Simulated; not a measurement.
# Cu4Ag4S4, PBE: a self-consistent calculation at fixed positions

Program: an electronic-structure code (development build), plane waves with its own PAW datasets. The cell matches entry 9011276 of the Crystallography Open Database, at 1.045 times its volume per atom.

## Input

Lengths are in Å, energies in eV and positions fractional. Keys for the starting density, mixing and convergence are left out.

```yaml
crystal:
  lattice:
    - [4.107305, 0.0, 0.0]
    - [0.0, 6.690229, 0.0]
    - [0.0, 0.0, 8.048166]
  atoms:
    - { symbol: Cu, position: [0.0, 0.5674, 0.7297] }
    - { symbol: Cu, position: [0.0, 0.4326, 0.2297] }
    - { symbol: Cu, position: [0.5, 0.0663, 0.7424] }
    - { symbol: Cu, position: [0.5, 0.9337, 0.2424] }
    - { symbol: Ag, position: [0.0, 0.944, 0.5] }
    - { symbol: Ag, position: [0.0, 0.056, 0.0] }
    - { symbol: Ag, position: [0.5, 0.4402, 0.9728] }
    - { symbol: Ag, position: [0.5, 0.5598, 0.4728] }
    - { symbol: S, position: [0.0, 0.2161, 0.7215] }
    - { symbol: S, position: [0.0, 0.7839, 0.2215] }
    - { symbol: S, position: [0.5, 0.7133, 0.7594] }
    - { symbol: S, position: [0.5, 0.2867, 0.2594] }
kpoints:
  mp_grid: { grid: [5, 3, 3], shift: [0.0, 0.5, 0.5] }
magnetization:
  spin_polarized: false
scf:
  occupations: { method: fermi_dirac }
  lower_state_search: "off"
hamiltonian:
  pseudopotentials: { kind: paw }
  xc: pbe
basis:
  ecutwfc: 420
```

## Result

- Free energy: -60472.3516 eV per cell, -5039.3626 eV per atom (its zero depends on the PAW datasets)
- Energy extrapolated to zero smearing: -60472.3491 eV per cell
- Valence electrons: 176
- k-points at the start of the run: 12
- Spin: not polarised

Electrons near each atom are the smooth valence density's integral over a sphere (radii in Å: Cu 1.40, Ag 1.40, S 1.32). The spheres may overlap, only waves up to 11 Å⁻¹ are summed, and the values aren't ionic charges.

| Atom | Electrons |
|---|---|
| Cu 1 | 18.61 |
| Cu 2 | 18.61 |
| Cu 3 | 18.60 |
| Cu 4 | 18.60 |
| Ag 5 | 17.96 |
| Ag 6 | 17.96 |
| Ag 7 | 17.96 |
| Ag 8 | 17.96 |
| S 9 | 5.44 |
| S 10 | 5.44 |
| S 11 | 5.43 |
| S 12 | 5.43 |

Long-wave Fourier components of the smooth valence density, as the integral over the cell of the density times exp(-iG·r), in electrons:

| h k l | d, Å | Re | Im |
|---|---|---|---|
| 0 1 0 | 6.690 | 0.22 | 0.00 |
| 0 1 1 | 5.145 | 1.82 | -22.0 |
| 0 1 -1 | 5.145 | -1.82 | -22.0 |
| 0 0 2 | 4.024 | -20.2 | -3.02 |
| 1 1 0 | 3.500 | -1.63 | 0.00 |
| 1 -1 0 | 3.500 | -1.63 | 0.00 |
| 0 1 2 | 3.448 | 1.02 | -4.78 |
| 0 1 -2 | 3.448 | 1.02 | 4.78 |
| 0 2 0 | 3.345 | 70.0 | 0.00 |
| 1 1 1 | 3.210 | -14.8 | -1.03 |
| 1 1 -1 | 3.210 | 14.8 | -1.03 |
| 1 -1 1 | 3.210 | 14.8 | 1.03 |
| 1 -1 -1 | 3.210 | -14.8 | 1.03 |
| 0 2 1 | 3.089 | 45.3 | 4.76 |

This state isn't known to be the ground state.
